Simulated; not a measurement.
# Si2O6La2, PBE: a self-consistent calculation at fixed positions

Program: an electronic-structure code (development build), plane waves with its own PAW datasets. The cell is a known structure type with other elements put in, then strained and with its atoms displaced. It was generated, and needn't be a real material.

## Input

Lengths are in Å, energies in eV and positions fractional. Keys for the starting density, mixing and convergence are left out.

```yaml
crystal:
  lattice:
    - [2.68032, 1.546348, 4.327527]
    - [-2.667842, 1.536924, 4.323171]
    - [-0.001922, -3.102433, 4.332199]
  atoms:
    - { symbol: Si, position: [0.966631, 0.042633, 0.966032] }
    - { symbol: Si, position: [0.45195, 0.519267, 0.545389] }
    - { symbol: O, position: [0.800555, 0.696281, 0.255556] }
    - { symbol: O, position: [0.303878, 0.80799, 0.713954] }
    - { symbol: O, position: [0.675453, 0.211166, 0.830621] }
    - { symbol: O, position: [0.207271, 0.29433, 0.713251] }
    - { symbol: O, position: [0.728473, 0.242321, 0.293446] }
    - { symbol: O, position: [0.304354, 0.770472, 0.202978] }
    - { symbol: La, position: [0.246294, 0.269784, 0.198081] }
    - { symbol: La, position: [0.724848, 0.809357, 0.704113] }
kpoints:
  mp_grid: { grid: [4, 4, 4], shift: [0.0, 0.5, 0.0] }
magnetization:
  spin_polarized: false
scf:
  occupations: { method: fermi_dirac }
  lower_state_search: "off"
hamiltonian:
  pseudopotentials: { kind: paw }
  xc: pbe
basis:
  ecutwfc: 420
```

## Result

- Free energy: -17183.0400 eV per cell, -1718.3040 eV per atom (its zero depends on the PAW datasets)
- Energy extrapolated to zero smearing: -17182.9797 eV per cell
- Valence electrons: 66
- k-points at the start of the run: 32
- Spin: not polarised

Electrons near each atom are the smooth valence density's integral over a sphere (radii in Å: Si 1.40, O 0.95, La 1.40). The spheres may overlap, only waves up to 11 Å⁻¹ are summed, and the values aren't ionic charges.

| Atom | Electrons |
|---|---|
| Si 1 | 5.02 |
| Si 2 | 4.96 |
| O 3 | 5.74 |
| O 4 | 5.86 |
| O 5 | 5.96 |
| O 6 | 5.83 |
| O 7 | 5.76 |
| O 8 | 5.73 |
| La 9 | 8.50 |
| La 10 | 8.50 |

Long-wave Fourier components of the smooth valence density, as its integral over the cell times exp(-iG·r), in electrons:

| h k l | d, Å | Re | Im |
|---|---|---|---|
| 0 0 1 | 4.377 | 0.40 | 0.37 |
| 1 0 0 | 4.371 | -4.40 | -0.35 |
| 0 1 0 | 4.355 | 2.41 | -0.93 |
| 1 1 1 | 4.328 | 0.16 | -0.18 |
| 0 1 1 | 3.776 | 1.71 | 1.20 |
| 1 0 1 | 3.773 | 1.79 | -3.92 |
| 1 1 0 | 3.772 | -0.93 | 0.63 |
| 1 0 -1 | 2.683 | -2.15 | 1.51 |
| 0 1 -1 | 2.675 | -0.14 | -5.22 |
| 1 -1 0 | 2.674 | -2.24 | 1.88 |
| 1 1 2 | 2.664 | -1.12 | 7.63 |
| 2 1 1 | 2.660 | 0.17 | -2.03 |
| 1 2 1 | 2.654 | 0.36 | 1.88 |
| 1 -1 -1 | 2.285 | 2.11 | -0.86 |

This state isn't known to be the ground state.
